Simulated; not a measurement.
# Co3F9, PBE: a self-consistent calculation at fixed positions

Program: an electronic-structure code (development build), plane waves with its own PAW datasets. The cell is disordered. It was generated, and needn't be a real material.

## Input

Lengths are in Å, energies in eV and positions fractional. Keys for the starting density, mixing and convergence are left out.

```yaml
crystal:
  lattice:
    - [6.111891, 1.016975, 0.450276]
    - [-0.475961, 4.623148, -0.432641]
    - [0.144048, -0.413722, 5.706762]
  atoms:
    - { symbol: Co, position: [0.067623, 0.011836, 0.298893] }
    - { symbol: Co, position: [0.938315, 0.467986, 0.987868] }
    - { symbol: Co, position: [0.534419, 0.743171, 0.622613] }
    - { symbol: F, position: [0.333898, 0.55885, 0.15665] }
    - { symbol: F, position: [0.383648, 0.297858, 0.398125] }
    - { symbol: F, position: [0.589794, 0.291865, 0.822055] }
    - { symbol: F, position: [0.130714, 0.882089, 0.833565] }
    - { symbol: F, position: [0.862412, 0.026849, 0.700882] }
    - { symbol: F, position: [0.682086, 0.19376, 0.468488] }
    - { symbol: F, position: [0.283673, 0.216506, 0.727716] }
    - { symbol: F, position: [0.602579, 0.829201, 0.187377] }
    - { symbol: F, position: [0.402402, 0.07278, 0.02269] }
kpoints:
  mp_grid: { grid: [3, 4, 3], shift: [0.5, 0.5, 0.5] }
magnetization:
  spin_polarized: false
scf:
  occupations: { method: fermi_dirac }
  lower_state_search: "off"
hamiltonian:
  pseudopotentials: { kind: paw }
  xc: pbe
basis:
  ecutwfc: 420
```

## Result

- Free energy: -22622.5206 eV per cell, -1885.2100 eV per atom (its zero depends on the PAW datasets)
- Energy extrapolated to zero smearing: -22621.8233 eV per cell
- Valence electrons: 114
- k-points at the start of the run: 18
- Spin: not polarised

Electrons near each atom are the smooth valence density's integral over a sphere (radii in Å: Co 1.39, F 0.96). The spheres may overlap, only waves up to 11 Å⁻¹ are summed, and the values aren't ionic charges.

| Atom | Electrons |
|---|---|
| Co 1 | 15.52 |
| Co 2 | 15.51 |
| Co 3 | 15.40 |
| F 4 | 6.47 |
| F 5 | 6.46 |
| F 6 | 6.49 |
| F 7 | 6.51 |
| F 8 | 6.52 |
| F 9 | 6.49 |
| F 10 | 6.48 |
| F 11 | 6.48 |
| F 12 | 6.44 |

Long-wave Fourier components of the smooth valence density, as the integral over the cell of the density times exp(-iG·r), in electrons:

| h k l | d, Å | Re | Im |
|---|---|---|---|
| 1 0 0 | 6.174 | -6.61 | -3.94 |
| 0 0 1 | 5.618 | 3.97 | 3.81 |
| 0 1 0 | 4.591 | 13.2 | -5.35 |
| 1 0 1 | 4.369 | 7.03 | -12.1 |
| 1 0 -1 | 3.970 | 23.4 | 4.40 |
| 0 1 -1 | 3.899 | -14.9 | 2.43 |
| 1 1 0 | 3.815 | 2.44 | -10.2 |
| 1 -1 0 | 3.566 | 7.64 | 0.19 |
| 1 -1 1 | 3.307 | -19.3 | -20.1 |
| 0 1 1 | 3.288 | -14.1 | -3.95 |
| 1 1 -1 | 3.287 | -17.0 | -0.03 |
| 2 0 0 | 3.087 | 22.4 | -2.87 |
| 1 1 1 | 3.040 | -13.5 | -6.91 |
| 2 0 1 | 2.822 | 1.92 | 11.1 |

This state isn't known to be the ground state. Spin polarisation was switched off, and a magnetic state may lie much lower.
